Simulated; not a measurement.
# ScP, PBE: a self-consistent calculation at fixed positions

Program: an electronic-structure code (development build), plane waves with its own PAW datasets. The cell is a known structure type with other elements put in, at an estimated volume. It was generated, and needn't be a real material.

## Input

Lengths are in Å, energies in eV and positions fractional. Keys for the starting density, mixing and convergence are left out.

```yaml
crystal:
  lattice:
    - [0.0, 2.693777, 2.693777]
    - [2.693777, 0.0, 2.693777]
    - [2.693777, 2.693777, 0.0]
  atoms:
    - { symbol: Sc, position: [0.0, 0.0, 0.0] }
    - { symbol: P, position: [0.5, 0.5, 0.5] }
kpoints:
  mp_grid: { grid: [6, 6, 6], shift: [0.0, 0.0, 0.0] }
magnetization:
  spin_polarized: false
scf:
  occupations: { method: fermi_dirac }
  lower_state_search: "off"
hamiltonian:
  pseudopotentials: { kind: paw }
  xc: pbe
basis:
  ecutwfc: 420
```

## Result

- Free energy: -2894.5120 eV per cell, -1447.2560 eV per atom (its zero depends on the PAW datasets)
- Energy extrapolated to zero smearing: -2894.5062 eV per cell
- Valence electrons: 16
- k-points at the start of the run: 16
- Spin: not polarised

Electrons near each atom are the smooth valence density's integral over a sphere (radii in Å: Sc 1.40, P 1.39). The spheres may overlap, only waves up to 11 Å⁻¹ are summed, and the values aren't ionic charges.

| Atom | Electrons |
|---|---|
| Sc 1 | 9.53 |
| P 2 | 4.62 |

Long-wave Fourier components of the smooth valence density, as its integral over the cell times exp(-iG·r), in electrons:

| h k l | d, Å | Re | Im |
|---|---|---|---|
| 0 0 1 | 3.111 | 4.49 | 0.00 |
| 0 1 0 | 3.111 | 4.49 | 0.00 |
| 1 0 0 | 3.111 | 4.49 | 0.00 |
| 1 1 1 | 3.111 | 4.49 | 0.00 |
| 0 1 1 | 2.694 | 7.08 | 0.00 |
| 1 0 1 | 2.694 | 7.08 | 0.00 |
| 1 1 0 | 2.694 | 7.08 | 0.00 |
| 1 2 1 | 1.905 | 3.96 | 0.00 |
| 2 1 1 | 1.905 | 3.96 | 0.00 |
| 0 1 -1 | 1.905 | 3.96 | 0.00 |
| 1 0 -1 | 1.905 | 3.96 | 0.00 |
| 1 1 2 | 1.905 | 3.96 | 0.00 |
| 1 -1 0 | 1.905 | 3.96 | 0.00 |
| 0 1 2 | 1.624 | 3.03 | 0.00 |

This state isn't known to be the ground state.
